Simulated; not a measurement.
# Ca4Br4Hg6, PBE: a self-consistent calculation at fixed positions

Program: an electronic-structure code (development build), plane waves with its own PAW datasets. The cell is a known structure type with other elements put in, at an estimated volume. It was generated, and needn't be a real material.

## Input

Lengths are in Å, energies in eV and positions fractional. Keys for the starting density, mixing and convergence are left out.

```yaml
crystal:
  lattice:
    - [-4.642173, 4.642173, 4.642173]
    - [4.642173, -4.642173, 4.642173]
    - [4.642173, 4.642173, -4.642173]
  atoms:
    - { symbol: Ca, position: [0.548, 0.548, 0.548] }
    - { symbol: Ca, position: [0.5, 0.0, 0.952] }
    - { symbol: Ca, position: [0.952, 0.5, 0.0] }
    - { symbol: Ca, position: [0.0, 0.952, 0.5] }
    - { symbol: Br, position: [0.028, 0.028, 0.028] }
    - { symbol: Br, position: [0.5, 0.0, 0.472] }
    - { symbol: Br, position: [0.472, 0.5, 0.0] }
    - { symbol: Br, position: [0.0, 0.472, 0.5] }
    - { symbol: Hg, position: [0.25, 0.555, 0.305] }
    - { symbol: Hg, position: [0.75, 0.945, 0.195] }
    - { symbol: Hg, position: [0.305, 0.25, 0.555] }
    - { symbol: Hg, position: [0.195, 0.75, 0.945] }
    - { symbol: Hg, position: [0.555, 0.305, 0.25] }
    - { symbol: Hg, position: [0.945, 0.195, 0.75] }
kpoints:
  mp_grid: { grid: [3, 3, 3], shift: [0.5, 0.5, 0.5] }
magnetization:
  spin_polarized: false
scf:
  occupations: { method: fermi_dirac }
  lower_state_search: "off"
hamiltonian:
  pseudopotentials: { kind: paw }
  xc: pbe
basis:
  ecutwfc: 420
```

## Result

- Free energy: -101278.3632 eV per cell, -7234.1688 eV per atom (its zero depends on the PAW datasets)
- Energy extrapolated to zero smearing: -101278.2885 eV per cell
- Valence electrons: 188
- k-points at the start of the run: 4
- Spin: not polarised

Electrons near each atom are the smooth valence density's integral over a sphere (radii in Å: Ca 1.40, Br 1.40, Hg 1.40). The spheres may overlap, only waves up to 11 Å⁻¹ are summed, and the values aren't ionic charges.

| Atom | Electrons |
|---|---|
| Ca 1 | 8.70 |
| Ca 2 | 8.70 |
| Ca 3 | 8.70 |
| Ca 4 | 8.70 |
| Br 5 | 6.02 |
| Br 6 | 6.02 |
| Br 7 | 6.02 |
| Br 8 | 6.02 |
| Hg 9 | 18.72 |
| Hg 10 | 18.72 |
| Hg 11 | 18.72 |
| Hg 12 | 18.72 |
| Hg 13 | 18.72 |
| Hg 14 | 18.72 |

Long-wave Fourier components of the smooth valence density, as its integral over the cell times exp(-iG·r), in electrons:

| h k l | d, Å | Re | Im |
|---|---|---|---|
| 0 0 1 | 6.565 | 0.00 | -18.8 |
| 0 1 0 | 6.565 | 0.00 | -18.8 |
| 0 1 -1 | 6.565 | 0.00 | 18.8 |
| 1 0 0 | 6.565 | 0.00 | -18.8 |
| 1 0 -1 | 6.565 | 0.00 | -18.8 |
| 1 -1 0 | 6.565 | 0.00 | 18.8 |
| 1 1 -1 | 4.642 | -33.9 | 0.00 |
| 1 -1 1 | 4.642 | -33.9 | 0.00 |
| 1 -1 -1 | 4.642 | -33.9 | 0.00 |
| 0 1 1 | 3.790 | 17.4 | 32.6 |
| 0 1 -2 | 3.790 | 17.4 | 32.6 |
| 0 2 -1 | 3.790 | -17.4 | 32.6 |
| 1 0 1 | 3.790 | 17.4 | 32.6 |
| 1 0 -2 | 3.790 | -17.4 | -32.6 |

This state isn't known to be the ground state.
